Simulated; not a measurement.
# Mo4Li4S8, PBE: a self-consistent calculation at fixed positions

Program: an electronic-structure code (development build), plane waves with its own PAW datasets. The cell is a slab in vacuum. It was generated, and needn't be a real material.

## Input

Lengths are in Å, energies in eV and positions fractional. Keys for the starting density, mixing and convergence are left out.

```yaml
crystal:
  lattice:
    - [6.674732, 0.0, 0.0]
    - [0.254909, -6.217177, 0.0]
    - [0.0, 0.0, 22.37323804]
  atoms:
    - { symbol: Mo, position: [0.536305, 0.522914, 0.39107396], spin: 2.0 }
    - { symbol: Mo, position: [0.737688, 0.482231, 0.53104653], spin: 2.0 }
    - { symbol: Li, position: [0.263466, 0.011487, 0.51621979] }
    - { symbol: Li, position: [0.015754, 0.978468, 0.40255189] }
    - { symbol: Mo, position: [0.184884, 0.498287, 0.53863446], spin: -2.0 }
    - { symbol: Mo, position: [0.093915, 0.502779, 0.37991819], spin: -2.0 }
    - { symbol: S, position: [0.225017, 0.749753, 0.44084937] }
    - { symbol: S, position: [0.066063, 0.241811, 0.47467996] }
    - { symbol: S, position: [0.968719, 0.791967, 0.56191043] }
    - { symbol: S, position: [0.723907, 0.214721, 0.61519168] }
    - { symbol: S, position: [0.431671, 0.775223, 0.55571419] }
    - { symbol: S, position: [0.271948, 0.231548, 0.62008182] }
    - { symbol: S, position: [0.79152, 0.743936, 0.42826281] }
    - { symbol: S, position: [0.497098, 0.253782, 0.48989355] }
    - { symbol: Li, position: [0.553168, 0.014009, 0.38201752] }
    - { symbol: Li, position: [0.734767, 0.999527, 0.53734588] }
kpoints:
  mp_grid: { grid: [3, 3, 1], shift: [0.5, 0.5, 0.0] }
magnetization:
  spin_polarized: true
scf:
  occupations: { method: fermi_dirac, width: 0.0172 }
hamiltonian:
  pseudopotentials: { kind: paw }
  xc: pbe
efield:
  axis: 3
  dipole_correction: true
  amplitude: -0.165
basis:
  ecutwfc: 420
```

## Result

- Free energy: -27857.8732 eV per cell, -1741.1171 eV per atom (its zero depends on the PAW datasets)
- Energy extrapolated to zero smearing: -27857.8670 eV per cell
- Valence electrons: 116
- k-points at the start of the run: 5
- Spin: collinear
- Total spin moment of the cell: about -0.2 μB

Electrons near each atom are the smooth valence density's integral over a sphere (radii in Å: Mo 1.40, Li 1.40, S 1.32). The spheres may overlap, only waves up to 11 Å⁻¹ are summed, and the values aren't ionic charges. The spin moments are the program's own, from other spheres that don't overlap.

| Atom | Electrons | Spin moment, μB |
|---|---|---|
| Mo 1 | 12.32 | 1.95 |
| Mo 2 | 12.34 | -0.56 |
| Li 3 | 3.82 | 0.00 |
| Li 4 | 3.24 | 0.00 |
| Mo 5 | 12.60 | -0.01 |
| Mo 6 | 12.45 | -1.68 |
| S 7 | 5.54 | 0.01 |
| S 8 | 5.47 | 0.03 |
| S 9 | 5.38 | 0.02 |
| S 10 | 5.08 | 0.02 |
| S 11 | 5.33 | -0.01 |
| S 12 | 5.00 | 0.02 |
| S 13 | 5.43 | 0.00 |
| S 14 | 5.39 | -0.02 |
| Li 15 | 2.45 | 0.03 |
| Li 16 | 3.42 | 0.00 |

Long-wave Fourier components of the smooth valence density, as the integral over the cell of the density times exp(-iG·r), in electrons:

| h k l | d, Å | Re | Im |
|---|---|---|---|
| 0 0 1 | 22.373 | -100 | -8.52 |
| 0 0 2 | 11.187 | 62.1 | 10.4 |
| 0 0 3 | 7.458 | -19.9 | -3.24 |
| 1 0 0 | 6.669 | 2.27 | -5.90 |
| 1 0 1 | 6.391 | -4.35 | 4.37 |
| 1 0 -1 | 6.391 | -0.28 | 5.02 |
| 0 1 0 | 6.217 | -33.8 | 0.39 |
| 0 1 1 | 5.990 | 36.1 | 9.01 |
| 0 1 -1 | 5.990 | 21.2 | -11.2 |
| 1 0 2 | 5.728 | 5.32 | -1.87 |
| 1 0 -2 | 5.728 | -0.51 | -1.98 |
| 0 0 4 | 5.593 | -8.65 | -10.1 |
| 0 1 2 | 5.434 | -26.4 | -10.7 |
| 0 1 -2 | 5.434 | -5.80 | 15.1 |

This state isn't known to be the ground state.
